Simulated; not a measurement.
# Pt4In4Eu4, PBEsol: a self-consistent calculation at fixed positions

Program: an electronic-structure code (development build), plane waves with its own PAW datasets. The cell is a known structure type with other elements put in, then strained and with its atoms displaced. It was generated, and needn't be a real material.

## Input

Lengths are in Å, energies in eV and positions fractional. Keys for the starting density, mixing and convergence are left out.

```yaml
crystal:
  lattice:
    - [7.591456, -0.023103, -0.009122]
    - [-0.013799, 4.558461, -0.006951]
    - [-0.010409, -0.013281, 8.715171]
  atoms:
    - { symbol: Pt, position: [0.116292, 0.257644, 0.04591] }
    - { symbol: Pt, position: [0.351162, 0.767319, 0.576138] }
    - { symbol: Pt, position: [0.59327, 0.28841, 0.419135] }
    - { symbol: Pt, position: [0.825401, 0.742612, 0.927182] }
    - { symbol: In, position: [0.216973, 0.24597, 0.370308] }
    - { symbol: In, position: [0.213558, 0.705693, 0.892707] }
    - { symbol: In, position: [0.776885, 0.293113, 0.13049] }
    - { symbol: In, position: [0.716601, 0.834372, 0.625687] }
    - { symbol: Eu, position: [0.996339, 0.302674, 0.680977] }
    - { symbol: Eu, position: [0.472995, 0.771128, 0.198925] }
    - { symbol: Eu, position: [0.501488, 0.297115, 0.867948] }
    - { symbol: Eu, position: [0.971521, 0.836196, 0.272217] }
kpoints:
  mp_grid: { grid: [3, 4, 2], shift: [0.5, 0.0, 0.5] }
magnetization:
  spin_polarized: false
scf:
  occupations: { method: methfessel_paxton, width: 0.0698 }
  lower_state_search: "off"
hamiltonian:
  pseudopotentials: { kind: paw }
  xc: pbesol
basis:
  ecutwfc: 420
```

## Result

- Free energy: -106271.4716 eV per cell, -8855.9560 eV per atom (its zero depends on the PAW datasets)
- Energy extrapolated to zero smearing: -106271.4358 eV per cell
- Valence electrons: 192
- k-points at the start of the run: 12
- Spin: not polarised

Electrons near each atom are the smooth valence density's integral over a sphere (radii in Å: Pt 1.40, In 1.40, Eu 1.40). The spheres may overlap, only waves up to 11 Å⁻¹ are summed, and the values aren't ionic charges.

| Atom | Electrons |
|---|---|
| Pt 1 | 16.95 |
| Pt 2 | 16.71 |
| Pt 3 | 16.76 |
| Pt 4 | 16.84 |
| In 5 | 11.57 |
| In 6 | 11.65 |
| In 7 | 11.69 |
| In 8 | 11.51 |
| Eu 9 | 14.69 |
| Eu 10 | 14.70 |
| Eu 11 | 14.71 |
| Eu 12 | 14.82 |

Long-wave Fourier components of the smooth valence density, as its integral over the cell times exp(-iG·r), in electrons:

| h k l | d, Å | Re | Im |
|---|---|---|---|
| 0 0 1 | 8.715 | 9.19 | -3.88 |
| 1 0 0 | 7.591 | 0.84 | 0.27 |
| 1 0 -1 | 5.731 | 18.7 | 3.15 |
| 1 0 1 | 5.717 | 18.5 | 4.46 |
| 0 1 0 | 4.558 | -2.93 | -1.77 |
| 0 0 2 | 4.358 | 5.56 | 2.63 |
| 0 1 -1 | 4.044 | -0.76 | 7.89 |
| 0 1 1 | 4.034 | -15.3 | -8.51 |
| 1 -1 0 | 3.918 | 5.02 | 7.47 |
| 1 1 0 | 3.897 | 1.45 | -3.43 |
| 2 0 0 | 3.796 | 6.46 | -2.07 |
| 1 0 -2 | 3.783 | -11.2 | 4.40 |
| 1 0 2 | 3.775 | -1.63 | -14.7 |
| 1 -1 1 | 3.576 | 2.51 | -10.4 |

This state isn't known to be the ground state.
